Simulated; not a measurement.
# MgBiLi2, PBE: a self-consistent calculation at fixed positions

Program: an electronic-structure code (development build), plane waves with its own PAW datasets. The cell is a known structure type with other elements put in, then strained and with its atoms displaced. It was generated, and needn't be a real material.

## Input

Lengths are in Å, energies in eV and positions fractional. Keys for the starting density, mixing and convergence are left out.

```yaml
crystal:
  lattice:
    - [0.039853, 3.462947, 3.439137]
    - [3.638505, -0.037754, 3.516743]
    - [3.520869, 3.422918, 0.079882]
  atoms:
    - { symbol: Mg, position: [0.013382, 0.957431, 0.084355] }
    - { symbol: Bi, position: [0.526456, 0.611539, 0.454086] }
    - { symbol: Li, position: [0.237182, 0.197041, 0.33491] }
    - { symbol: Li, position: [0.751249, 0.718181, 0.733244] }
kpoints:
  mp_grid: { grid: [5, 5, 5], shift: [0.0, 0.5, 0.5] }
magnetization:
  spin_polarized: false
scf:
  occupations: { method: cold, width: 0.0361 }
  lower_state_search: "off"
hamiltonian:
  pseudopotentials: { kind: paw }
  xc: pbe
basis:
  ecutwfc: 420
```

## Result

- Free energy: -14730.1922 eV per cell, -3682.5481 eV per atom (its zero depends on the PAW datasets)
- Energy extrapolated to zero smearing: -14730.1923 eV per cell
- Valence electrons: 31
- k-points at the start of the run: 63
- Spin: not polarised

Electrons near each atom are the smooth valence density's integral over a sphere (radii in Å: Mg 1.40, Bi 1.40, Li 1.40). The spheres may overlap, only waves up to 11 Å⁻¹ are summed, and the values aren't ionic charges.

| Atom | Electrons |
|---|---|
| Mg 1 | 8.89 |
| Bi 2 | 13.00 |
| Li 3 | 2.78 |
| Li 4 | 2.80 |

Long-wave Fourier components of the smooth valence density, as its integral over the cell times exp(-iG·r), in electrons:

| h k l | d, Å | Re | Im |
|---|---|---|---|
| 0 1 0 | 4.112 | 0.04 | 8.92 |
| 1 1 1 | 4.055 | -0.27 | 3.03 |
| 1 0 0 | 3.994 | -2.03 | 1.06 |
| 0 0 1 | 3.934 | -4.26 | -6.57 |
| 0 1 1 | 3.556 | 12.0 | -5.98 |
| 1 0 1 | 3.461 | 11.5 | -2.54 |
| 1 1 0 | 3.435 | 9.44 | -6.76 |
| 1 2 1 | 2.528 | 11.4 | -5.38 |
| 1 -1 0 | 2.508 | 14.7 | 0.18 |
| 1 1 2 | 2.453 | 12.7 | -7.04 |
| 2 1 1 | 2.440 | 13.4 | -6.32 |
| 0 1 -1 | 2.437 | 10.4 | 1.00 |
| 1 0 -1 | 2.417 | 14.0 | 0.93 |
| 0 2 1 | 2.173 | 4.42 | 4.67 |

This state isn't known to be the ground state.
